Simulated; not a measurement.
# Cu6I6, PBE: a self-consistent calculation at fixed positions

Program: an electronic-structure code (development build), plane waves with its own PAW datasets. The cell is disordered. It was generated, and needn't be a real material.

## Input

Lengths are in Å, energies in eV and positions fractional. Keys for the starting density, mixing and convergence are left out.

```yaml
crystal:
  lattice:
    - [6.365902, 1.456319, -0.159424]
    - [-0.603909, 7.877908, -1.993945]
    - [0.169527, 0.106937, 6.786933]
  atoms:
    - { symbol: Cu, position: [0.742888, 0.629071, 0.074443] }
    - { symbol: I, position: [0.546061, 0.680873, 0.505213] }
    - { symbol: Cu, position: [0.108984, 0.16791, 0.258784] }
    - { symbol: I, position: [0.57688, 0.016238, 0.183359] }
    - { symbol: I, position: [0.467353, 0.062895, 0.746575] }
    - { symbol: Cu, position: [0.96071, 0.870252, 0.395775] }
    - { symbol: I, position: [0.056521, 0.32434, 0.841399] }
    - { symbol: Cu, position: [0.128039, 0.546745, 0.538398] }
    - { symbol: I, position: [0.686763, 0.304657, 0.544408] }
    - { symbol: I, position: [0.279364, 0.702796, 0.969853] }
    - { symbol: Cu, position: [0.93597, 0.97239, 0.860814] }
    - { symbol: Cu, position: [0.440878, 0.391419, 0.150571] }
kpoints:
  mp_grid: { grid: [3, 3, 3], shift: [0.5, 0.0, 0.5] }
magnetization:
  spin_polarized: false
scf:
  occupations: { method: fermi_dirac, width: 0.0179 }
  lower_state_search: "off"
hamiltonian:
  pseudopotentials: { kind: paw }
  xc: pbe
basis:
  ecutwfc: 420
```

## Result

- Free energy: -84818.2780 eV per cell, -7068.1898 eV per atom (its zero depends on the PAW datasets)
- Energy extrapolated to zero smearing: -84818.2734 eV per cell
- Valence electrons: 216
- k-points at the start of the run: 14
- Spin: not polarised

Electrons near each atom are the smooth valence density's integral over a sphere (radii in Å: Cu 1.40, I 1.40). The spheres may overlap, only waves up to 11 Å⁻¹ are summed, and the values aren't ionic charges.

| Atom | Electrons |
|---|---|
| Cu 1 | 17.95 |
| I 2 | 14.98 |
| Cu 3 | 17.93 |
| I 4 | 15.04 |
| I 5 | 15.06 |
| Cu 6 | 17.97 |
| I 7 | 14.99 |
| Cu 8 | 17.94 |
| I 9 | 15.02 |
| I 10 | 15.04 |
| Cu 11 | 17.94 |
| Cu 12 | 17.95 |

Long-wave Fourier components of the smooth valence density, as its integral over the cell times exp(-iG·r), in electrons:

| h k l | d, Å | Re | Im |
|---|---|---|---|
| 0 1 0 | 7.833 | 1.82 | 0.45 |
| 0 0 1 | 6.601 | 4.55 | -11.9 |
| 1 0 0 | 6.454 | 5.66 | 0.55 |
| 0 1 -1 | 5.756 | 5.64 | -3.45 |
| 1 1 0 | 5.407 | 2.92 | 14.7 |
| 1 0 1 | 4.708 | -3.57 | 6.77 |
| 1 -1 0 | 4.642 | 22.3 | 10.8 |
| 0 1 1 | 4.550 | 7.42 | 0.93 |
| 1 0 -1 | 4.526 | -10.8 | -14.2 |
| 1 1 -1 | 4.475 | -6.38 | -10.2 |
| 1 -1 1 | 4.137 | 5.37 | -35.9 |
| 1 1 1 | 3.942 | -6.40 | -9.09 |
| 0 2 0 | 3.917 | 7.53 | -11.3 |
| 0 2 -1 | 3.779 | 9.55 | -13.4 |

This state isn't known to be the ground state.
